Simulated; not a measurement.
# Sm2As4Ho2, r2SCAN: a self-consistent calculation at fixed positions

Program: an electronic-structure code (development build), plane waves with its own PAW datasets. The cell is a known structure type with other elements put in, at an estimated volume. It was generated, and needn't be a real material.

## Input

Lengths are in Å, energies in eV and positions fractional. Keys for the starting density, mixing and convergence are left out.

```yaml
crystal:
  lattice:
    - [0.0, 4.195185, 0.0]
    - [4.195185, 0.0, 0.0]
    - [2.097593, 2.097593, -10.616911]
  atoms:
    - { symbol: Sm, position: [0.117, 0.117, 0.766] }
    - { symbol: Sm, position: [0.883, 0.883, 0.234] }
    - { symbol: As, position: [0.342, 0.342, 0.316] }
    - { symbol: As, position: [0.658, 0.658, 0.684] }
    - { symbol: Ho, position: [0.75, 0.25, 0.5] }
    - { symbol: Ho, position: [0.25, 0.75, 0.5] }
    - { symbol: As, position: [0.5, 0.0, 0.0] }
    - { symbol: As, position: [0.0, 0.5, 0.0] }
kpoints:
  mp_grid: { grid: [5, 5, 2], shift: [0.5, 0.5, 0.5] }
magnetization:
  spin_polarized: false
scf:
  occupations: { method: fermi_dirac }
hamiltonian:
  pseudopotentials: { kind: paw }
  xc: r2scan
basis:
  ecutwfc: 500
```

## Result

- Free energy: -58627.9702 eV per cell, -7328.4963 eV per atom (its zero depends on the PAW datasets)
- Energy extrapolated to zero smearing: -58627.5054 eV per cell
- Valence electrons: 134
- k-points at the start of the run: 25 (the crystal's symmetry wasn't imposed)
- Spin: not polarised

Electrons near each atom are the smooth valence density's integral over a sphere (radii in Å: Sm 1.40, As 1.40, Ho 1.40). The spheres may overlap, only waves up to 11 Å⁻¹ are summed, and the values aren't ionic charges.

| Atom | Electrons |
|---|---|
| Sm 1 | 13.66 |
| Sm 2 | 13.66 |
| As 3 | 14.31 |
| As 4 | 14.31 |
| Ho 5 | 19.20 |
| Ho 6 | 19.20 |
| As 7 | 13.84 |
| As 8 | 13.83 |

Long-wave Fourier components of the smooth valence density, as its integral over the cell times exp(-iG·r), in electrons:

| h k l | d, Å | Re | Im |
|---|---|---|---|
| 0 0 1 | 10.617 | -19.9 | 0.00 |
| 0 0 2 | 5.309 | 19.1 | 0.00 |
| 0 1 1 | 4.116 | 3.30 | 0.00 |
| 1 0 1 | 4.116 | 3.28 | 0.00 |
| 0 1 0 | 4.116 | 3.30 | 0.00 |
| 1 0 0 | 4.116 | 3.28 | 0.00 |
| 0 1 2 | 3.609 | 10.3 | 0.01 |
| 1 0 2 | 3.609 | 10.3 | -0.01 |
| 0 1 -1 | 3.609 | 10.3 | 0.01 |
| 1 0 -1 | 3.609 | 10.3 | -0.01 |
| 0 0 3 | 3.539 | 7.27 | 0.00 |
| 0 1 3 | 2.985 | -19.8 | -0.01 |
| 1 0 3 | 2.985 | -19.8 | 0.01 |
| 0 1 -2 | 2.985 | -19.8 | -0.01 |

This state isn't known to be the ground state.
